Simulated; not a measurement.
# Hf2Zn4, r2SCAN: a self-consistent calculation at fixed positions

Program: an electronic-structure code (development build), plane waves with its own PAW datasets. The cell is strained, with displaced atoms. It was generated, and needn't be a real material.

## Input

Lengths are in Å, energies in eV and positions fractional. Keys for the starting density, mixing and convergence are left out.

```yaml
crystal:
  lattice:
    - [-0.057972, 3.646062, 3.575955]
    - [3.602881, -0.067614, 3.585598]
    - [3.584515, 3.637338, -0.049248]
  atoms:
    - { symbol: Hf, position: [0.961177, 0.026008, 0.984274] }
    - { symbol: Hf, position: [0.213055, 0.24464, 0.328185] }
    - { symbol: Zn, position: [0.659132, 0.615442, 0.588296] }
    - { symbol: Zn, position: [0.107373, 0.578385, 0.663626] }
    - { symbol: Zn, position: [0.631496, 0.55003, 0.176497] }
    - { symbol: Zn, position: [0.642688, 0.126459, 0.648044] }
kpoints:
  mp_grid: { grid: [4, 4, 4], shift: [0.5, 0.0, 0.5] }
magnetization:
  spin_polarized: false
scf:
  occupations: { method: fermi_dirac }
  lower_state_search: "off"
hamiltonian:
  pseudopotentials: { kind: paw }
  xc: r2scan
basis:
  ecutwfc: 500
```

## Result

- Free energy: -44768.8826 eV per cell, -7461.4804 eV per atom (its zero depends on the PAW datasets)
- Energy extrapolated to zero smearing: -44768.7963 eV per cell
- Valence electrons: 100
- k-points at the start of the run: 32
- Spin: not polarised

Electrons near each atom are the smooth valence density's integral over a sphere (radii in Å: Hf 1.40, Zn 1.40). The spheres may overlap, only waves up to 11 Å⁻¹ are summed, and the values aren't ionic charges.

| Atom | Electrons |
|---|---|
| Hf 1 | 24.02 |
| Hf 2 | 24.07 |
| Zn 3 | 11.71 |
| Zn 4 | 11.67 |
| Zn 5 | 11.66 |
| Zn 6 | 11.70 |

Long-wave Fourier components of the smooth valence density, as its integral over the cell times exp(-iG·r), in electrons:

| h k l | d, Å | Re | Im |
|---|---|---|---|
| 0 1 0 | 4.232 | 2.65 | -17.0 |
| 1 0 0 | 4.218 | 14.5 | 1.93 |
| 0 0 1 | 4.205 | -4.15 | -3.52 |
| 1 1 1 | 4.129 | 10.9 | 10.8 |
| 1 0 1 | 3.675 | 1.85 | 11.3 |
| 0 1 1 | 3.622 | 5.17 | 7.56 |
| 1 1 0 | 3.605 | 0.51 | -3.40 |
| 1 -1 0 | 2.607 | 28.5 | 5.64 |
| 0 1 -1 | 2.595 | 29.7 | -0.20 |
| 1 0 -1 | 2.570 | 26.8 | 4.58 |
| 1 1 2 | 2.553 | 26.2 | -10.3 |
| 2 1 1 | 2.553 | 29.1 | 3.14 |
| 1 2 1 | 2.541 | 28.6 | 5.85 |
| 1 -1 1 | 2.230 | 8.95 | -20.7 |

This state isn't known to be the ground state.
